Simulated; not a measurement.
# O6Sr2C2, B3LYP: a self-consistent calculation at fixed positions

Program: an electronic-structure code (development build), plane waves with its own PAW datasets. The cell is a known structure type with other elements put in, at an estimated volume. It was generated, and needn't be a real material.

## Input

Lengths are in Å, energies in eV and positions fractional. Keys for the starting density, mixing and convergence are left out.

```yaml
crystal:
  lattice:
    - [3.979447, 0.0, 0.0]
    - [0.0, 5.104652, 0.0]
    - [-1.722809, 0.0, 5.853618]
  atoms:
    - { symbol: O, position: [0.179, 0.012, 0.326] }
    - { symbol: O, position: [0.821, 0.512, 0.674] }
    - { symbol: O, position: [0.821, 0.988, 0.674] }
    - { symbol: O, position: [0.179, 0.488, 0.326] }
    - { symbol: O, position: [0.657, 0.25, 0.108] }
    - { symbol: O, position: [0.343, 0.75, 0.892] }
    - { symbol: Sr, position: [0.3382, 0.25, 0.6888] }
    - { symbol: Sr, position: [0.6618, 0.75, 0.3112] }
    - { symbol: C, position: [0.0704, 0.25, 0.1488] }
    - { symbol: C, position: [0.9296, 0.75, 0.8512] }
kpoints:
  mp_grid: { grid: [3, 2, 2], shift: [0, 0, 0] }
magnetization:
  spin_polarized: false
scf:
  occupations: { method: gaussian, width: 0.1398 }
hamiltonian:
  pseudopotentials: { kind: paw }
  xc: b3lyp
basis:
  ecutwfc: 420
```

## Result

The hybrid ran on the mesh above. Its free energy and density were then corrected to a 5×4×3 mesh, by adding the change that a BLYP run showed between the two meshes.

- Free energy: -11025.2137 eV per cell, -1102.5214 eV per atom (its zero depends on the PAW datasets)
- Valence electrons: 64
- k-points at the start of the run: 8
- Spin: not polarised

Electrons near each atom are the smooth valence density's integral over a sphere (radii in Å: O 0.95, Sr 1.40, C 1.06). The spheres may overlap, only waves up to 11 Å⁻¹ are summed, and the values aren't ionic charges.

| Atom | Electrons |
|---|---|
| O 1 | 5.67 |
| O 2 | 5.67 |
| O 3 | 5.67 |
| O 4 | 5.67 |
| O 5 | 5.57 |
| O 6 | 5.57 |
| Sr 7 | 8.23 |
| Sr 8 | 8.23 |
| C 9 | 3.61 |
| C 10 | 3.61 |

Long-wave Fourier components of the smooth valence density, as the integral over the cell of the density times exp(-iG·r), in electrons:

| h k l | d, Å | Re | Im |
|---|---|---|---|
| 0 0 1 | 5.854 | -3.63 | 0.00 |
| 0 1 1 | 3.847 | -0.44 | 0.00 |
| 0 1 -1 | 3.847 | 0.44 | 0.00 |
| 1 0 0 | 3.817 | 1.27 | 0.00 |
| 1 0 -1 | 3.713 | -0.04 | 0.00 |
| 1 1 0 | 3.057 | -3.60 | 0.00 |
| 1 -1 0 | 3.057 | 3.60 | 0.00 |
| 1 1 -1 | 3.003 | 13.4 | 0.00 |
| 1 -1 -1 | 3.003 | -13.4 | 0.00 |
| 0 0 2 | 2.927 | -16.2 | 0.00 |
| 1 0 1 | 2.850 | -7.09 | 0.00 |
| 1 0 -2 | 2.724 | -15.9 | 0.00 |
| 0 2 0 | 2.552 | -2.65 | 0.00 |
| 0 1 2 | 2.539 | -14.8 | 0.00 |

This state isn't known to be the ground state.
